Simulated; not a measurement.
# Zn8As8, a composed functional: a self-consistent calculation at fixed positions

Program: an electronic-structure code (development build), plane waves with its own PAW datasets. The cell is a known structure type with other elements put in, then strained and with its atoms displaced. It was generated, and needn't be a real material.

## Input

Lengths are in Å, energies in eV and positions fractional. Keys for the starting density, mixing and convergence are left out.

```yaml
crystal:
  lattice:
    - [5.941622, 0.018243, -0.224608]
    - [0.022711, 6.851288, 0.004432]
    - [-0.293132, 0.004646, 7.743414]
  atoms:
    - { symbol: Zn, position: [0.480076, 0.098309, 0.852362] }
    - { symbol: Zn, position: [0.05807, 0.910887, 0.374102] }
    - { symbol: Zn, position: [0.96613, 0.397338, 0.114543] }
    - { symbol: Zn, position: [0.590529, 0.601097, 0.650542] }
    - { symbol: Zn, position: [0.554564, 0.86403, 0.115545] }
    - { symbol: Zn, position: [0.987526, 0.102555, 0.641075] }
    - { symbol: Zn, position: [0.056986, 0.613999, 0.882109] }
    - { symbol: Zn, position: [0.47186, 0.379613, 0.348596] }
    - { symbol: As, position: [0.126141, 0.091536, 0.1131] }
    - { symbol: As, position: [0.35629, 0.924622, 0.624952] }
    - { symbol: As, position: [0.62012, 0.409935, 0.870992] }
    - { symbol: As, position: [0.858341, 0.565038, 0.393082] }
    - { symbol: As, position: [0.879601, 0.912496, 0.879716] }
    - { symbol: As, position: [0.653446, 0.10487, 0.38718] }
    - { symbol: As, position: [0.373822, 0.576898, 0.114915] }
    - { symbol: As, position: [0.139048, 0.374243, 0.614089] }
kpoints:
  mp_grid: { grid: [3, 3, 3], shift: [0.5, 0.0, 0.5] }
magnetization:
  spin_polarized: false
scf:
  occupations: { method: fermi_dirac }
  lower_state_search: "off"
hamiltonian:
  pseudopotentials: { kind: paw }
  xc:
    exchange: { pbe: { weight: 1.0, kappa: 1.2, mu: 0.121 } }
    correlation: lyp
basis:
  ecutwfc: 420
```

## Result

- Free energy: -64655.8093 eV per cell, -4040.9881 eV per atom (its zero depends on the PAW datasets)
- Energy extrapolated to zero smearing: -64655.7741 eV per cell
- Valence electrons: 216
- k-points at the start of the run: 14
- Spin: not polarised

Electrons near each atom are the smooth valence density's integral over a sphere (radii in Å: Zn 1.40, As 1.40). The spheres may overlap, only waves up to 11 Å⁻¹ are summed, and the values aren't ionic charges.

| Atom | Electrons |
|---|---|
| Zn 1 | 11.59 |
| Zn 2 | 11.29 |
| Zn 3 | 11.40 |
| Zn 4 | 11.44 |
| Zn 5 | 11.29 |
| Zn 6 | 11.81 |
| Zn 7 | 11.40 |
| Zn 8 | 11.58 |
| As 9 | 14.11 |
| As 10 | 14.19 |
| As 11 | 14.25 |
| As 12 | 14.01 |
| As 13 | 14.19 |
| As 14 | 14.07 |
| As 15 | 14.23 |
| As 16 | 14.21 |

Long-wave Fourier components of the smooth valence density, as its integral over the cell times exp(-iG·r), in electrons:

| h k l | d, Å | Re | Im |
|---|---|---|---|
| 0 0 1 | 7.727 | 2.65 | 5.02 |
| 0 1 0 | 6.851 | 0.67 | -6.99 |
| 1 0 0 | 5.929 | 2.01 | 1.58 |
| 0 1 1 | 5.130 | -4.68 | 12.1 |
| 0 1 -1 | 5.122 | -2.57 | 2.26 |
| 1 0 -1 | 4.885 | -2.15 | -1.59 |
| 1 0 1 | 4.541 | -1.61 | -2.09 |
| 1 1 0 | 4.498 | 3.51 | -6.86 |
| 1 -1 0 | 4.469 | 7.93 | -4.23 |
| 1 1 -1 | 3.986 | -0.06 | 10.2 |
| 1 -1 -1 | 3.970 | -3.83 | 6.88 |
| 0 0 2 | 3.863 | 1.80 | -0.29 |
| 1 1 1 | 3.795 | 3.80 | 1.95 |
| 1 -1 1 | 3.775 | 4.33 | 10.1 |

This state isn't known to be the ground state.
